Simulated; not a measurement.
# BF3, CAM-B3LYP: a self-consistent calculation at fixed positions

Program: an electronic-structure code (development build), plane waves with its own PAW datasets. The system is an isolated atom, molecule or cluster in a periodic box.

## Input

Lengths are in Å, energies in eV and positions fractional. Keys for the starting density, mixing and convergence are left out.

```yaml
crystal:
  lattice:
    - [12.374557, 0.0, 0.0]
    - [0.0, 10.306744, 0.0]
    - [0.0, 0.0, 12.078922]
  atoms:
    - { symbol: B, position: [0.495700785, 0.499062006, 0.465497351] }
    - { symbol: F, position: [0.404609309, 0.51421504, 0.417730682] }
    - { symbol: F, position: [0.595390691, 0.48578496, 0.414512238] }
    - { symbol: F, position: [0.51265864, 0.501474689, 0.585487762] }
kpoints:
  mp_grid: { grid: [1, 1, 1], shift: [0, 0, 0] }
magnetization:
  spin_polarized: false
scf:
  occupations: { method: methfessel_paxton, width: 0.0684 }
hamiltonian:
  pseudopotentials: { kind: paw }
  xc: cam_b3lyp
basis:
  ecutwfc: 420
```

## Result

- Free energy: -2589.9251 eV per cell, -647.4813 eV per atom (its zero depends on the PAW datasets)
- Valence electrons: 24
- k-points at the start of the run: 1
- Spin: not polarised

Electrons near each atom are the smooth valence density's integral over a sphere (radii in Å: B 1.15, F 0.96). The spheres may overlap, only waves up to 11 Å⁻¹ are summed, and the values aren't ionic charges.

| Atom | Electrons |
|---|---|
| B 1 | 5.42 |
| F 2 | 6.87 |
| F 3 | 6.80 |
| F 4 | 6.75 |

Long-wave Fourier components of the smooth valence density, as its integral over the cell times exp(-iG·r), in electrons:

| h k l | d, Å | Re | Im |
|---|---|---|---|
| 1 0 0 | 12.375 | -21.0 | 0.56 |
| 0 0 1 | 12.079 | -20.5 | -3.92 |
| 0 1 0 | 10.307 | -23.3 | 0.05 |
| 1 0 1 | 8.644 | 17.7 | 2.21 |
| 1 0 -1 | 8.644 | 18.1 | -3.06 |
| 1 1 0 | 7.920 | 21.1 | -0.59 |
| 1 -1 0 | 7.920 | 19.7 | -0.49 |
| 0 1 1 | 7.840 | 19.8 | 3.74 |
| 0 1 -1 | 7.840 | 19.9 | -3.83 |
| 1 1 1 | 6.623 | -17.7 | -2.43 |
| 1 1 -1 | 6.623 | -18.2 | 3.34 |
| 1 -1 1 | 6.623 | -16.6 | -1.83 |
| 1 -1 -1 | 6.623 | -17.0 | 2.55 |
| 2 0 0 | 6.187 | 13.4 | -1.04 |

This state isn't known to be the ground state.
